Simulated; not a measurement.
# Pt4Zr4B4, PBEsol: a self-consistent calculation at fixed positions

Program: an electronic-structure code (development build), plane waves with its own PAW datasets. The cell is a known structure type with other elements put in, at an estimated volume, with no exact symmetry. It was generated, and needn't be a real material.

## Input

Lengths are in Å, energies in eV and positions fractional. Keys for the starting density, mixing and convergence are left out.

```yaml
crystal:
  lattice:
    - [6.14648138, 0.03940533, 0.00916117]
    - [0.02330637, 3.62815129, 0.0597994]
    - [0.01046963, 0.11555349, 7.05986373]
  atoms:
    - { symbol: Pt, position: [0.150822, 0.250037, 0.056626] }
    - { symbol: Pt, position: [0.373081, 0.781316, 0.549806] }
    - { symbol: Pt, position: [0.665386, 0.263698, 0.424378] }
    - { symbol: Pt, position: [0.86783, 0.758954, 0.94406] }
    - { symbol: Zr, position: [0.031303, 0.225114, 0.682943] }
    - { symbol: Zr, position: [0.466554, 0.722285, 0.166273] }
    - { symbol: Zr, position: [0.54124, 0.28963, 0.824761] }
    - { symbol: Zr, position: [0.981038, 0.702273, 0.338598] }
    - { symbol: B, position: [0.277735, 0.248297, 0.365742] }
    - { symbol: B, position: [0.236188, 0.737235, 0.867184] }
    - { symbol: B, position: [0.783096, 0.266269, 0.13669] }
    - { symbol: B, position: [0.761957, 0.696458, 0.626276] }
kpoints:
  mp_grid: { grid: [3, 5, 3], shift: [0.0, 0.5, 0.0] }
magnetization:
  spin_polarized: false
scf:
  occupations: { method: fermi_dirac, width: 0.0104 }
  lower_state_search: "off"
hamiltonian:
  pseudopotentials: { kind: paw }
  xc: pbesol
basis:
  ecutwfc: 420
```

## Result

- Free energy: -66668.7810 eV per cell, -5555.7317 eV per atom (its zero depends on the PAW datasets)
- Energy extrapolated to zero smearing: -66668.7801 eV per cell
- Valence electrons: 132
- k-points at the start of the run: 23
- Spin: not polarised

Electrons near each atom are the smooth valence density's integral over a sphere (radii in Å: Pt 1.40, Zr 1.40, B 1.15). The spheres may overlap, only waves up to 11 Å⁻¹ are summed, and the values aren't ionic charges.

| Atom | Electrons |
|---|---|
| Pt 1 | 17.50 |
| Pt 2 | 17.37 |
| Pt 3 | 17.49 |
| Pt 4 | 17.47 |
| Zr 5 | 10.39 |
| Zr 6 | 10.36 |
| Zr 7 | 10.29 |
| Zr 8 | 10.41 |
| B 9 | 2.91 |
| B 10 | 2.90 |
| B 11 | 2.95 |
| B 12 | 2.92 |

Long-wave Fourier components of the smooth valence density, as its integral over the cell times exp(-iG·r), in electrons:

| h k l | d, Å | Re | Im |
|---|---|---|---|
| 0 0 1 | 7.057 | 0.64 | -1.68 |
| 1 0 0 | 6.146 | 1.62 | 0.85 |
| 1 0 1 | 4.641 | 17.4 | -0.95 |
| 1 0 -1 | 4.629 | 17.3 | -3.31 |
| 0 1 0 | 3.627 | -2.92 | -0.35 |
| 0 0 2 | 3.529 | 19.8 | 3.38 |
| 0 1 1 | 3.269 | -0.26 | 2.36 |
| 0 1 -1 | 3.183 | -1.97 | -3.93 |
| 1 1 0 | 3.141 | 2.10 | -4.25 |
| 1 -1 0 | 3.106 | -0.13 | -1.94 |
| 2 0 0 | 3.073 | 6.77 | 1.61 |
| 1 0 2 | 3.064 | -21.0 | 0.20 |
| 1 0 -2 | 3.057 | 22.6 | -2.61 |
| 1 1 1 | 2.902 | -21.3 | 5.10 |

This state isn't known to be the ground state.
